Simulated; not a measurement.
# Co2Au2Si2, a composed functional: a self-consistent calculation at fixed positions

Program: an electronic-structure code (development build), plane waves with its own PAW datasets. The cell is a known structure type with other elements put in, then strained and with its atoms displaced. It was generated, and needn't be a real material.

## Input

Lengths are in Å, energies in eV and positions fractional. Keys for the starting density, mixing and convergence are left out.

```yaml
crystal:
  lattice:
    - [4.006694, 0.007985, 0.00518]
    - [-1.996432, 3.45439, -0.00436]
    - [0.008558, -0.003376, 6.607591]
  atoms:
    - { symbol: Co, position: [0.331399, 0.653389, 0.497121], spin: 3.0 }
    - { symbol: Co, position: [0.671946, 0.393819, 0.932711], spin: 3.0 }
    - { symbol: Au, position: [0.35289, 0.645282, 0.056623] }
    - { symbol: Au, position: [0.717045, 0.337447, 0.573472] }
    - { symbol: Si, position: [0.030935, 0.022778, 0.997073] }
    - { symbol: Si, position: [0.998727, 0.068917, 0.496396] }
kpoints:
  mp_grid: { grid: [5, 5, 3], shift: [0, 0, 0] }
magnetization:
  spin_polarized: true
scf:
  occupations: { method: fermi_dirac }
hamiltonian:
  pseudopotentials: { kind: paw }
  xc:
    exchange: hjs_pbesol
    correlation: pbesol
    exx: { coeff: 0.165, omega: 0.245 }
basis:
  ecutwfc: 420
```

## Result

- Free energy: -37504.7250 eV per cell, -6250.7875 eV per atom (its zero depends on the PAW datasets)
- Energy extrapolated to zero smearing: -37504.6773 eV per cell
- Valence electrons: 80
- k-points at the start of the run: 38
- Spin: collinear
- Total spin moment of the cell: about 2.6 μB

Electrons near each atom are the smooth valence density's integral over a sphere (radii in Å: Co 1.39, Au 1.40, Si 1.40). The spheres may overlap, only waves up to 11 Å⁻¹ are summed, and the values aren't ionic charges. The spin moments are the program's own, from other spheres that don't overlap.

| Atom | Electrons | Spin moment, μB |
|---|---|---|
| Co 1 | 17.47 | 1.27 |
| Co 2 | 17.50 | 1.22 |
| Au 3 | 18.49 | 0.05 |
| Au 4 | 18.70 | 0.04 |
| Si 5 | 4.10 | -0.03 |
| Si 6 | 4.84 | -0.01 |

Long-wave Fourier components of the smooth valence density, as its integral over the cell times exp(-iG·r), in electrons:

| h k l | d, Å | Re | Im |
|---|---|---|---|
| 0 0 1 | 6.608 | -0.66 | 7.83 |
| 1 0 0 | 3.473 | -20.6 | 2.24 |
| 1 -1 0 | 3.461 | -18.4 | 3.07 |
| 0 1 0 | 3.458 | -30.4 | 1.02 |
| 0 0 2 | 3.304 | 42.0 | -7.82 |
| 1 0 1 | 3.076 | -17.1 | 0.92 |
| 1 0 -1 | 3.072 | 9.42 | 2.75 |
| 1 -1 1 | 3.069 | 21.5 | -9.15 |
| 0 1 -1 | 3.065 | -14.2 | 4.74 |
| 0 1 1 | 3.063 | 8.09 | -3.52 |
| 1 -1 -1 | 3.062 | -4.42 | -1.95 |
| 1 0 2 | 2.396 | -17.8 | -2.43 |
| 1 -1 2 | 2.393 | -2.47 | 11.2 |
| 1 0 -2 | 2.392 | -8.73 | -4.41 |

This state isn't known to be the ground state.
